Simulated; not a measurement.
# Sc, a composed functional: a self-consistent calculation at fixed positions

Program: an electronic-structure code (development build), plane waves with its own PAW datasets. The system is an isolated atom, molecule or cluster in a periodic box.

## Input

Lengths are in Å, energies in eV and positions fractional. Keys for the starting density, mixing and convergence are left out.

```yaml
crystal:
  lattice:
    - [11.01135, 0.0, 0.0]
    - [0.0, 11.778124, 0.0]
    - [0.0, 0.0, 9.034267]
  atoms:
    - { symbol: Sc, position: [0.075525, 0.821039, 0.371238] }
kpoints:
  mp_grid: { grid: [1, 1, 1], shift: [0.0, 0.0, 0.0] }
magnetization:
  spin_polarized: false
scf:
  occupations: { method: methfessel_paxton, width: 0.0441 }
  lower_state_search: "off"
hamiltonian:
  pseudopotentials: { kind: paw }
  xc: { exchange: r2scan, correlation: pbe }
basis:
  ecutwfc: 500
```

## Result

- Free energy: -2135.3862 eV per cell, -2135.3862 eV per atom (its zero depends on the PAW datasets)
- Energy extrapolated to zero smearing: -2135.3817 eV per cell
- Valence electrons: 11
- k-points at the start of the run: 1
- Spin: not polarised

Electrons near each atom are the smooth valence density's integral over a sphere (radii in Å: Sc 1.40). The spheres may overlap, only waves up to 11 Å⁻¹ are summed, and the values aren't ionic charges.

| Atom | Electrons |
|---|---|
| Sc 1 | 9.15 |

Long-wave Fourier components of the smooth valence density, as its integral over the cell times exp(-iG·r), in electrons:

| h k l | d, Å | Re | Im |
|---|---|---|---|
| 0 1 0 | 11.778 | 4.48 | 9.37 |
| 1 0 0 | 11.011 | 9.17 | -4.71 |
| 0 0 1 | 9.034 | -6.89 | -7.23 |
| 1 1 0 | 8.044 | 7.79 | 5.92 |
| 1 -1 0 | 8.044 | -0.28 | -9.77 |
| 0 1 1 | 7.168 | 3.37 | -8.88 |
| 0 1 -1 | 7.168 | -9.03 | -2.95 |
| 1 0 1 | 6.984 | -8.92 | -3.10 |
| 1 0 -1 | 6.984 | -2.68 | 9.06 |
| 1 1 1 | 6.008 | -1.01 | -8.97 |
| 1 1 -1 | 6.008 | -8.91 | 1.43 |
| 1 -1 1 | 6.008 | -6.36 | 6.41 |
| 1 -1 -1 | 6.008 | 6.71 | 6.05 |
| 0 2 0 | 5.889 | -5.64 | 7.00 |

This state isn't known to be the ground state.
